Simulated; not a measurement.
# Cl, RPBE: a self-consistent calculation at fixed positions

Program: an electronic-structure code (development build), plane waves with its own PAW datasets. The system is an isolated atom, molecule or cluster in a periodic box.

## Input

Lengths are in Å, energies in eV and positions fractional. Keys for the starting density, mixing and convergence are left out.

```yaml
crystal:
  lattice:
    - [9.512881, 0.0, 0.0]
    - [0.0, 9.512881, 0.0]
    - [0.0, 0.0, 9.512881]
  atoms:
    - { symbol: Cl, position: [0.5, 0.5, 0.5], spin: 1.0 }
kpoints:
  mp_grid: { grid: [1, 1, 1], shift: [0.0, 0.0, 0.0] }
magnetization:
  spin_polarized: true
scf:
  occupations: { method: gaussian, width: 0.0117 }
hamiltonian:
  pseudopotentials: { kind: paw }
  xc: rpbe
basis:
  ecutwfc: 420
```

## Result

- Free energy: -1082.0108 eV per cell, -1082.0108 eV per atom (its zero depends on the PAW datasets)
- Energy extrapolated to zero smearing: -1082.0108 eV per cell
- Valence electrons: 7
- k-points at the start of the run: 1 (the crystal's symmetry wasn't imposed)
- Spin: collinear
- Total spin moment of the cell: about 1.0 μB

Electrons near each atom are the smooth valence density's integral over a sphere (radii in Å: Cl 1.28). The spheres may overlap, only waves up to 11 Å⁻¹ are summed, and the values aren't ionic charges. The spin moments are the program's own, from other spheres that don't overlap.

| Atom | Electrons | Spin moment, μB |
|---|---|---|
| Cl 1 | 5.82 | 1.00 |

Long-wave Fourier components of the smooth valence density, as its integral over the cell times exp(-iG·r), in electrons:

| h k l | d, Å | Re | Im |
|---|---|---|---|
| 0 0 1 | 9.513 | -6.49 | 0.00 |
| 0 1 0 | 9.513 | -6.51 | 0.00 |
| 1 0 0 | 9.513 | -6.47 | 0.00 |
| 0 1 1 | 6.727 | 6.12 | 0.00 |
| 0 1 -1 | 6.727 | 5.98 | 0.00 |
| 1 0 1 | 6.727 | 5.98 | 0.00 |
| 1 0 -1 | 6.727 | 6.04 | 0.00 |
| 1 1 0 | 6.727 | 5.99 | 0.00 |
| 1 -1 0 | 6.727 | 6.06 | 0.00 |
| 1 1 1 | 5.492 | -5.61 | 0.00 |
| 1 1 -1 | 5.492 | -5.53 | 0.00 |
| 1 -1 1 | 5.492 | -5.54 | 0.00 |
| 1 -1 -1 | 5.492 | -5.73 | 0.00 |
| 0 0 2 | 4.756 | 5.21 | 0.00 |

This state isn't known to be the ground state.
